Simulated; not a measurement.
# Cu2La2Se2O2, r2SCAN: a self-consistent calculation at fixed positions

Program: an electronic-structure code (development build), plane waves with its own PAW datasets. The cell matches entry 1532344 of the Crystallography Open Database, at 0.961 times its volume per atom.

## Input

Lengths are in Å, energies in eV and positions fractional. Keys for the starting density, mixing and convergence are left out.

```yaml
crystal:
  lattice:
    - [4.01400783, 0.0, 0.0]
    - [0.0, 4.01400783, 0.0]
    - [0.0, 0.0, 8.68261421]
  atoms:
    - { symbol: Cu, position: [0.25, 0.75, 0.5] }
    - { symbol: Cu, position: [0.75, 0.25, 0.5] }
    - { symbol: La, position: [0.25, 0.25, 0.1398] }
    - { symbol: La, position: [0.75, 0.75, 0.8602] }
    - { symbol: Se, position: [0.25, 0.25, 0.6698] }
    - { symbol: Se, position: [0.75, 0.75, 0.3302] }
    - { symbol: O, position: [0.25, 0.75, 0.0] }
    - { symbol: O, position: [0.75, 0.25, 0.0] }
kpoints:
  mp_grid: { grid: [5, 5, 2], shift: [0.5, 0.5, 0.0] }
magnetization:
  spin_polarized: false
scf:
  occupations: { method: fermi_dirac }
hamiltonian:
  pseudopotentials: { kind: paw }
  xc: r2scan
basis:
  ecutwfc: 500
```

## Result

- Free energy: -37897.7709 eV per cell, -4737.2214 eV per atom (its zero depends on the PAW datasets)
- Energy extrapolated to zero smearing: -37897.7709 eV per cell
- Valence electrons: 104
- k-points at the start of the run: 12
- Spin: not polarised

Electrons near each atom are the smooth valence density's integral over a sphere (radii in Å: Cu 1.40, La 1.40, Se 1.40, O 0.95). The spheres may overlap, only waves up to 11 Å⁻¹ are summed, and the values aren't ionic charges.

| Atom | Electrons |
|---|---|
| Cu 1 | 18.53 |
| Cu 2 | 18.53 |
| La 3 | 8.33 |
| La 4 | 8.33 |
| Se 5 | 15.24 |
| Se 6 | 15.24 |
| O 7 | 5.78 |
| O 8 | 5.78 |

Long-wave Fourier components of the smooth valence density, as its integral over the cell times exp(-iG·r), in electrons:

| h k l | d, Å | Re | Im |
|---|---|---|---|
| 0 0 1 | 8.683 | -27.4 | 0.00 |
| 0 0 2 | 4.341 | 27.5 | 0.00 |
| 0 1 1 | 3.643 | 13.2 | 0.00 |
| 0 1 -1 | 3.643 | -13.2 | 0.00 |
| 1 0 1 | 3.643 | 13.2 | 0.00 |
| 1 0 -1 | 3.643 | -13.2 | 0.00 |
| 0 1 2 | 2.947 | -25.9 | 0.00 |
| 0 1 -2 | 2.947 | 25.9 | 0.00 |
| 1 0 2 | 2.947 | -25.9 | 0.00 |
| 1 0 -2 | 2.947 | 25.9 | 0.00 |
| 0 0 3 | 2.894 | -5.14 | 0.00 |
| 1 1 0 | 2.838 | 8.98 | 0.00 |
| 1 -1 0 | 2.838 | -8.98 | 0.00 |
| 1 1 1 | 2.698 | -13.7 | 0.00 |

This state isn't known to be the ground state.
